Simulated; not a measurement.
# CuO2Ca2Cl2, r2SCAN: a self-consistent calculation at fixed positions

Program: an electronic-structure code (development build), plane waves with its own PAW datasets. The cell is strained, with displaced atoms. It was generated, and needn't be a real material.

## Input

Lengths are in Å, energies in eV and positions fractional. Keys for the starting density, mixing and convergence are left out.

```yaml
crystal:
  lattice:
    - [0.011872, 3.838567, 0.003967]
    - [3.835252, 0.011872, -0.023329]
    - [1.968745, 1.917536, -7.16382]
  atoms:
    - { symbol: Cu, position: [0.959023, 0.986319, 0.003888] }
    - { symbol: O, position: [0.4777, 0.003439, 0.997398] }
    - { symbol: O, position: [0.983824, 0.50287, 0.996207] }
    - { symbol: Ca, position: [0.403709, 0.390934, 0.213499] }
    - { symbol: Ca, position: [0.598223, 0.607528, 0.800274] }
    - { symbol: Cl, position: [0.159232, 0.170743, 0.64384] }
    - { symbol: Cl, position: [0.829007, 0.838368, 0.375091] }
kpoints:
  mp_grid: { grid: [5, 5, 3], shift: [0.0, 0.5, 0.5] }
magnetization:
  spin_polarized: true
  magnetic_field: -2.56
scf:
  occupations: { method: fermi_dirac }
hamiltonian:
  pseudopotentials: { kind: paw }
  xc: r2scan
basis:
  ecutwfc: 500
```

## Result

- Free energy: -13589.5329 eV per cell, -1941.3618 eV per atom (its zero depends on the PAW datasets)
- Energy extrapolated to zero smearing: -13589.5172 eV per cell
- Valence electrons: 65
- k-points at the start of the run: 38
- Spin: collinear, with every site's spin moment under 0.01 μB

Electrons near each atom are the smooth valence density's integral over a sphere (radii in Å: Cu 1.40, O 0.95, Ca 1.40, Cl 1.28). The spheres may overlap, only waves up to 11 Å⁻¹ are summed, and the values aren't ionic charges.

| Atom | Electrons |
|---|---|
| Cu 1 | 19.47 |
| O 2 | 5.77 |
| O 3 | 5.76 |
| Ca 4 | 8.48 |
| Ca 5 | 8.57 |
| Cl 6 | 6.32 |
| Cl 7 | 6.30 |

Long-wave Fourier components of the smooth valence density, as the integral over the cell of the density times exp(-iG·r), in electrons:

| h k l | d, Å | Re | Im |
|---|---|---|---|
| 0 0 1 | 7.154 | 25.9 | 0.12 |
| 0 1 1 | 3.716 | 7.79 | 1.06 |
| 1 0 0 | 3.709 | 9.06 | 4.06 |
| 1 0 1 | 3.705 | 7.93 | 3.91 |
| 0 1 0 | 3.693 | 9.99 | 1.15 |
| 0 0 2 | 3.577 | 13.6 | 0.70 |
| 0 1 2 | 3.007 | 11.7 | 1.09 |
| 1 0 -1 | 2.993 | 10.7 | 3.33 |
| 1 0 2 | 2.987 | 12.1 | 2.98 |
| 0 1 -1 | 2.971 | 11.8 | 1.65 |
| 1 1 1 | 2.721 | 20.9 | 2.57 |
| 1 -1 0 | 2.705 | 21.5 | 1.46 |
| 1 1 2 | 2.550 | 3.07 | 3.02 |
| 1 -1 -1 | 2.538 | 4.91 | 1.30 |

This state isn't known to be the ground state.
